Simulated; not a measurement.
# Pt6Y2P2, a composed functional: a self-consistent calculation at fixed positions

Program: an electronic-structure code (development build), plane waves with its own PAW datasets. The cell is a known structure type with other elements put in, then strained and with its atoms displaced. It was generated, and needn't be a real material.

## Input

Lengths are in Å, energies in eV and positions fractional. Keys for the starting density, mixing and convergence are left out.

```yaml
crystal:
  lattice:
    - [5.617819, 0.022151, -0.056364]
    - [0.022151, 5.48635, -0.092264]
    - [-0.053188, -0.087066, 5.559422]
  atoms:
    - { symbol: Pt, position: [0.973468, 0.518727, 0.146947] }
    - { symbol: Pt, position: [0.529385, 0.986141, 0.8703] }
    - { symbol: Pt, position: [0.210957, 0.255756, 0.50788] }
    - { symbol: Pt, position: [0.221172, 0.739212, 0.450115] }
    - { symbol: Pt, position: [0.770477, 0.700856, 0.522211] }
    - { symbol: Pt, position: [0.740848, 0.206262, 0.496202] }
    - { symbol: "Y", position: [0.050096, 0.978741, 0.008481] }
    - { symbol: "Y", position: [0.488022, 0.464212, 0.986966] }
    - { symbol: P, position: [0.951906, 0.484988, 0.738226] }
    - { symbol: P, position: [0.525944, 0.97594, 0.279775] }
kpoints:
  mp_grid: { grid: [3, 4, 3], shift: [0.5, 0.5, 0.0] }
magnetization:
  spin_polarized: false
scf:
  occupations: { method: fermi_dirac, width: 0.0102 }
  lower_state_search: "off"
hamiltonian:
  pseudopotentials: { kind: paw }
  xc: { exchange: r2scan, correlation: pbesol }
basis:
  ecutwfc: 500
```

## Result

- Free energy: -84566.1973 eV per cell, -8456.6197 eV per atom (its zero depends on the PAW datasets)
- Energy extrapolated to zero smearing: -84566.1968 eV per cell
- Valence electrons: 140
- k-points at the start of the run: 18
- Spin: not polarised

Electrons near each atom are the smooth valence density's integral over a sphere (radii in Å: Pt 1.40, Y 1.40, P 1.39). The spheres may overlap, only waves up to 11 Å⁻¹ are summed, and the values aren't ionic charges.

| Atom | Electrons |
|---|---|
| Pt 1 | 17.51 |
| Pt 2 | 17.32 |
| Pt 3 | 17.20 |
| Pt 4 | 17.29 |
| Pt 5 | 17.67 |
| Pt 6 | 17.50 |
| Y 7 | 8.90 |
| Y 8 | 8.86 |
| P 9 | 6.22 |
| P 10 | 5.61 |

Long-wave Fourier components of the smooth valence density, as its integral over the cell times exp(-iG·r), in electrons:

| h k l | d, Å | Re | Im |
|---|---|---|---|
| 1 0 0 | 5.617 | 7.17 | 4.37 |
| 0 0 1 | 5.556 | -24.8 | -2.99 |
| 0 1 0 | 5.484 | -1.91 | 2.40 |
| 1 0 -1 | 3.989 | -2.08 | 15.3 |
| 0 1 -1 | 3.968 | -1.28 | -11.5 |
| 1 1 0 | 3.939 | -19.3 | 2.87 |
| 1 0 1 | 3.912 | -12.8 | -16.6 |
| 1 -1 0 | 3.909 | -19.4 | -4.49 |
| 0 1 1 | 3.841 | 6.57 | 15.4 |
| 1 1 -1 | 3.271 | -3.56 | 4.00 |
| 1 -1 1 | 3.212 | -6.43 | 3.93 |
| 1 -1 -1 | 3.183 | 0.86 | -9.51 |
| 1 1 1 | 3.159 | -2.10 | -5.76 |
| 2 0 0 | 2.808 | -8.13 | -9.07 |

This state isn't known to be the ground state.
